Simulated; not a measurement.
# AuF4, r2SCAN: a self-consistent calculation at fixed positions

Program: an electronic-structure code (development build), plane waves with its own PAW datasets. The system is an isolated atom, molecule or cluster in a periodic box.

## Input

Lengths are in Å, energies in eV and positions fractional. Keys for the starting density, mixing and convergence are left out.

```yaml
crystal:
  lattice:
    - [12.518286, 0.0, 0.0]
    - [0.0, 12.518286, 0.0]
    - [0.0, 0.0, 12.518286]
  atoms:
    - { symbol: Au, position: [0.5, 0.5, 0.5] }
    - { symbol: F, position: [0.659921721, 0.5, 0.5] }
    - { symbol: F, position: [0.5, 0.659921721, 0.5] }
    - { symbol: F, position: [0.340078279, 0.5, 0.5] }
    - { symbol: F, position: [0.5, 0.340078279, 0.5] }
kpoints:
  mp_grid: { grid: [1, 1, 1], shift: [0.0, 0.0, 0.0] }
magnetization:
  spin_polarized: false
scf:
  occupations: { method: cold, width: 0.0138 }
  lower_state_search: "off"
hamiltonian:
  pseudopotentials: { kind: paw }
  xc: r2scan
total_charge: -1
basis:
  ecutwfc: 500
```

## Result

- Free energy: -16401.8561 eV per cell, -3280.3712 eV per atom (its zero depends on the PAW datasets)
- Energy extrapolated to zero smearing: -16401.8561 eV per cell
- Valence electrons: 48
- k-points at the start of the run: 1
- Spin: not polarised

Electrons near each atom are the smooth valence density's integral over a sphere (radii in Å: Au 1.40, F 0.96). The spheres may overlap, only waves up to 11 Å⁻¹ are summed, and the values aren't ionic charges.

| Atom | Electrons |
|---|---|
| Au 1 | 17.91 |
| F 2 | 6.66 |
| F 3 | 6.66 |
| F 4 | 6.66 |
| F 5 | 6.66 |

Long-wave Fourier components of the smooth valence density, as its integral over the cell times exp(-iG·r), in electrons:

| h k l | d, Å | Re | Im |
|---|---|---|---|
| 0 0 1 | 12.518 | -46.9 | 0.00 |
| 0 1 0 | 12.518 | -40.2 | 0.00 |
| 1 0 0 | 12.518 | -40.2 | 0.00 |
| 0 1 1 | 8.852 | 39.2 | 0.00 |
| 0 1 -1 | 8.852 | 39.2 | 0.00 |
| 1 0 1 | 8.852 | 39.2 | 0.00 |
| 1 0 -1 | 8.852 | 39.2 | 0.00 |
| 1 1 0 | 8.852 | 32.6 | 0.00 |
| 1 -1 0 | 8.852 | 32.6 | 0.00 |
| 1 1 1 | 7.227 | -31.8 | 0.00 |
| 1 1 -1 | 7.227 | -31.8 | 0.00 |
| 1 -1 1 | 7.227 | -31.8 | 0.00 |
| 1 -1 -1 | 7.227 | -31.8 | 0.00 |
| 0 0 2 | 6.259 | 43.8 | 0.00 |

This state isn't known to be the ground state.
